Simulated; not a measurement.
# BiAgCs2Br6, r2SCAN: a self-consistent calculation at fixed positions

Program: an electronic-structure code (development build), plane waves with its own PAW datasets. The cell is a known structure type with other elements put in, at an estimated volume, with no exact symmetry. It was generated, and needn't be a real material.

## Input

Lengths are in Å, energies in eV and positions fractional. Keys for the starting density, mixing and convergence are left out.

```yaml
crystal:
  lattice:
    - [0.07465888, 5.69233573, 5.81989309]
    - [5.82320171, 0.00368122, 5.89086973]
    - [5.78014283, 5.72025451, 0.0467401]
  atoms:
    - { symbol: Bi, position: [0.001968, 0.990517, 0.000544] }
    - { symbol: Ag, position: [0.500176, 0.49344, 0.509251] }
    - { symbol: Cs, position: [0.754014, 0.751417, 0.751021] }
    - { symbol: Cs, position: [0.25984, 0.237141, 0.249498] }
    - { symbol: Br, position: [0.754601, 0.740372, 0.254755] }
    - { symbol: Br, position: [0.247574, 0.248061, 0.750419] }
    - { symbol: Br, position: [0.246093, 0.756002, 0.752848] }
    - { symbol: Br, position: [0.761018, 0.248838, 0.245969] }
    - { symbol: Br, position: [0.751938, 0.234484, 0.761527] }
    - { symbol: Br, position: [0.246394, 0.750941, 0.243074] }
kpoints:
  mp_grid: { grid: [3, 3, 3], shift: [0.0, 0.0, 0.0] }
magnetization:
  spin_polarized: false
scf:
  occupations: { method: fermi_dirac, width: 0.0264 }
  lower_state_search: "off"
hamiltonian:
  pseudopotentials: { kind: paw }
  xc: r2scan
basis:
  ecutwfc: 500
```

## Result

- Free energy: -48156.9274 eV per cell, -4815.6927 eV per atom (its zero depends on the PAW datasets)
- Energy extrapolated to zero smearing: -48156.9274 eV per cell
- Valence electrons: 94
- k-points at the start of the run: 14
- Spin: not polarised

Electrons near each atom are the smooth valence density's integral over a sphere (radii in Å: Bi 1.40, Ag 1.40, Cs 1.40, Br 1.40). The spheres may overlap, only waves up to 11 Å⁻¹ are summed, and the values aren't ionic charges.

| Atom | Electrons |
|---|---|
| Bi 1 | 12.57 |
| Ag 2 | 17.81 |
| Cs 3 | 6.66 |
| Cs 4 | 6.66 |
| Br 5 | 6.08 |
| Br 6 | 6.07 |
| Br 7 | 6.10 |
| Br 8 | 6.08 |
| Br 9 | 6.10 |
| Br 10 | 6.10 |

Long-wave Fourier components of the smooth valence density, as its integral over the cell times exp(-iG·r), in electrons:

| h k l | d, Å | Re | Im |
|---|---|---|---|
| 1 1 1 | 6.706 | -4.65 | 0.84 |
| 0 1 0 | 6.699 | -3.39 | 0.03 |
| 0 0 1 | 6.635 | -3.72 | 0.93 |
| 1 0 0 | 6.592 | -3.83 | -0.12 |
| 1 1 0 | 5.831 | 27.2 | 1.16 |
| 0 1 1 | 5.763 | 27.2 | 0.66 |
| 1 0 1 | 5.704 | 27.2 | -0.97 |
| 1 2 1 | 4.141 | 25.7 | 2.39 |
| 0 1 -1 | 4.086 | 25.6 | 1.32 |
| 2 1 1 | 4.069 | 25.5 | -1.39 |
| 1 1 2 | 4.066 | 25.5 | -0.79 |
| 1 0 -1 | 4.058 | 25.5 | 0.69 |
| 1 -1 0 | 4.043 | 25.4 | -2.06 |
| 1 2 0 | 3.527 | -4.67 | -0.12 |

This state isn't known to be the ground state.
